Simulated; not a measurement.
# Sr3As3Na3, PBE: a self-consistent calculation at fixed positions

Program: an electronic-structure code (development build), plane waves with its own PAW datasets. The cell is strained, with displaced atoms. It was generated, and needn't be a real material.

## Input

Lengths are in Å, energies in eV and positions fractional. Keys for the starting density, mixing and convergence are left out.

```yaml
crystal:
  lattice:
    - [3.876165, 6.73297, 0.005097]
    - [-3.876041, 6.732898, -0.001955]
    - [0.00413, 0.001062, 4.536866]
  atoms:
    - { symbol: Sr, position: [0.583955, 0.416799, 0.499694] }
    - { symbol: Sr, position: [0.413526, 0.99561, 0.518556] }
    - { symbol: Sr, position: [0.997335, 0.592302, 0.50712] }
    - { symbol: As, position: [0.005414, 0.994246, 0.495401] }
    - { symbol: As, position: [0.34195, 0.323042, 0.980636] }
    - { symbol: As, position: [0.660546, 0.673312, 0.008054] }
    - { symbol: Na, position: [0.240766, 0.756512, 0.996145] }
    - { symbol: Na, position: [0.773527, 0.996261, 0.992127] }
    - { symbol: Na, position: [0.002471, 0.234491, 0.980702] }
kpoints:
  mp_grid: { grid: [3, 3, 4], shift: [0.5, 0.5, 0.0] }
magnetization:
  spin_polarized: false
scf:
  occupations: { method: fermi_dirac }
  lower_state_search: "off"
hamiltonian:
  pseudopotentials: { kind: paw }
  xc: pbe
basis:
  ecutwfc: 420
```

## Result

- Free energy: -29668.0451 eV per cell, -3296.4495 eV per atom (its zero depends on the PAW datasets)
- Energy extrapolated to zero smearing: -29668.0449 eV per cell
- Valence electrons: 102
- k-points at the start of the run: 19
- Spin: not polarised

Electrons near each atom are the smooth valence density's integral over a sphere (radii in Å: Sr 1.40, As 1.40, Na 1.40). The spheres may overlap, only waves up to 11 Å⁻¹ are summed, and the values aren't ionic charges.

| Atom | Electrons |
|---|---|
| Sr 1 | 8.03 |
| Sr 2 | 8.05 |
| Sr 3 | 8.03 |
| As 4 | 14.10 |
| As 5 | 14.06 |
| As 6 | 14.07 |
| Na 7 | 8.39 |
| Na 8 | 8.39 |
| Na 9 | 8.37 |

Long-wave Fourier components of the smooth valence density, as the integral over the cell of the density times exp(-iG·r), in electrons:

| h k l | d, Å | Re | Im |
|---|---|---|---|
| 1 1 0 | 6.733 | 4.14 | 0.00 |
| 1 0 0 | 6.718 | 2.92 | -0.55 |
| 0 1 0 | 6.718 | 4.93 | 1.21 |
| 0 0 1 | 4.537 | 15.3 | 3.09 |
| 2 1 0 | 3.885 | 21.8 | -1.54 |
| 1 2 0 | 3.884 | 21.5 | 2.28 |
| 1 -1 0 | 3.876 | 22.9 | 0.93 |
| 1 1 1 | 3.763 | -11.6 | -1.22 |
| 1 0 1 | 3.763 | -9.40 | 0.17 |
| 0 1 -1 | 3.762 | -12.1 | -0.90 |
| 1 1 -1 | 3.762 | -9.65 | 1.32 |
| 0 1 1 | 3.757 | -7.44 | -0.44 |
| 1 0 -1 | 3.757 | -13.1 | 0.51 |
| 2 2 0 | 3.366 | 3.29 | 0.79 |

This state isn't known to be the ground state.
